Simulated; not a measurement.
# YBaTi2O5, r2SCAN: a self-consistent calculation at fixed positions

Program: an electronic-structure code (development build), plane waves with its own PAW datasets. The cell is a known structure type with other elements put in, at an estimated volume. It was generated, and needn't be a real material.

## Input

Lengths are in Å, energies in eV and positions fractional. Keys for the starting density, mixing and convergence are left out.

```yaml
crystal:
  lattice:
    - [4.03661562, 0.0, 0.0]
    - [0.0, 4.02158517, 0.0]
    - [0.0, 0.0, 7.7699789]
  atoms:
    - { symbol: "Y", position: [0.0, 0.0, 0.5] }
    - { symbol: Ba, position: [0.0, 0.0, 0.0] }
    - { symbol: Ti, position: [0.5, 0.5, 0.26414] }
    - { symbol: Ti, position: [0.5, 0.5, 0.73586] }
    - { symbol: O, position: [0.5, 0.5, 0.0] }
    - { symbol: O, position: [0.5, 0.0, 0.314] }
    - { symbol: O, position: [0.5, 0.0, 0.686] }
    - { symbol: O, position: [0.0, 0.5, 0.3125] }
    - { symbol: O, position: [0.0, 0.5, 0.6875] }
kpoints:
  mp_grid: { grid: [5, 5, 3], shift: [0.0, 0.0, 0.0] }
magnetization:
  spin_polarized: false
scf:
  occupations: { method: gaussian, width: 0.0181 }
  lower_state_search: "off"
hamiltonian:
  pseudopotentials: { kind: paw }
  xc: r2scan
basis:
  ecutwfc: 500
```

## Result

- Free energy: -17690.9212 eV per cell, -1965.6579 eV per atom (its zero depends on the PAW datasets)
- Energy extrapolated to zero smearing: -17690.9202 eV per cell
- Valence electrons: 75
- k-points at the start of the run: 18
- Spin: not polarised

Electrons near each atom are the smooth valence density's integral over a sphere (radii in Å: Y 1.40, Ba 1.40, Ti 1.40, O 0.95). The spheres may overlap, only waves up to 11 Å⁻¹ are summed, and the values aren't ionic charges.

| Atom | Electrons |
|---|---|
| Y 1 | 8.78 |
| Ba 2 | 7.38 |
| Ti 3 | 11.33 |
| Ti 4 | 11.33 |
| O 5 | 5.70 |
| O 6 | 5.73 |
| O 7 | 5.73 |
| O 8 | 5.72 |
| O 9 | 5.72 |

Long-wave Fourier components of the smooth valence density, as its integral over the cell times exp(-iG·r), in electrons:

| h k l | d, Å | Re | Im |
|---|---|---|---|
| 0 0 1 | 7.770 | -6.47 | 0.00 |
| 1 0 0 | 4.037 | -10.7 | 0.00 |
| 0 1 0 | 4.022 | -10.7 | 0.00 |
| 0 0 2 | 3.885 | -14.4 | 0.00 |
| 1 0 1 | 3.582 | -5.13 | 0.00 |
| 1 0 -1 | 3.582 | -5.13 | 0.00 |
| 0 1 1 | 3.571 | -5.30 | 0.00 |
| 0 1 -1 | 3.571 | -5.30 | 0.00 |
| 1 1 0 | 2.849 | 8.76 | 0.00 |
| 1 -1 0 | 2.849 | 8.76 | 0.00 |
| 1 0 2 | 2.799 | 16.8 | 0.00 |
| 1 0 -2 | 2.799 | 16.8 | 0.00 |
| 0 1 2 | 2.794 | 17.0 | 0.00 |
| 0 1 -2 | 2.794 | 17.0 | 0.00 |

This state isn't known to be the ground state.
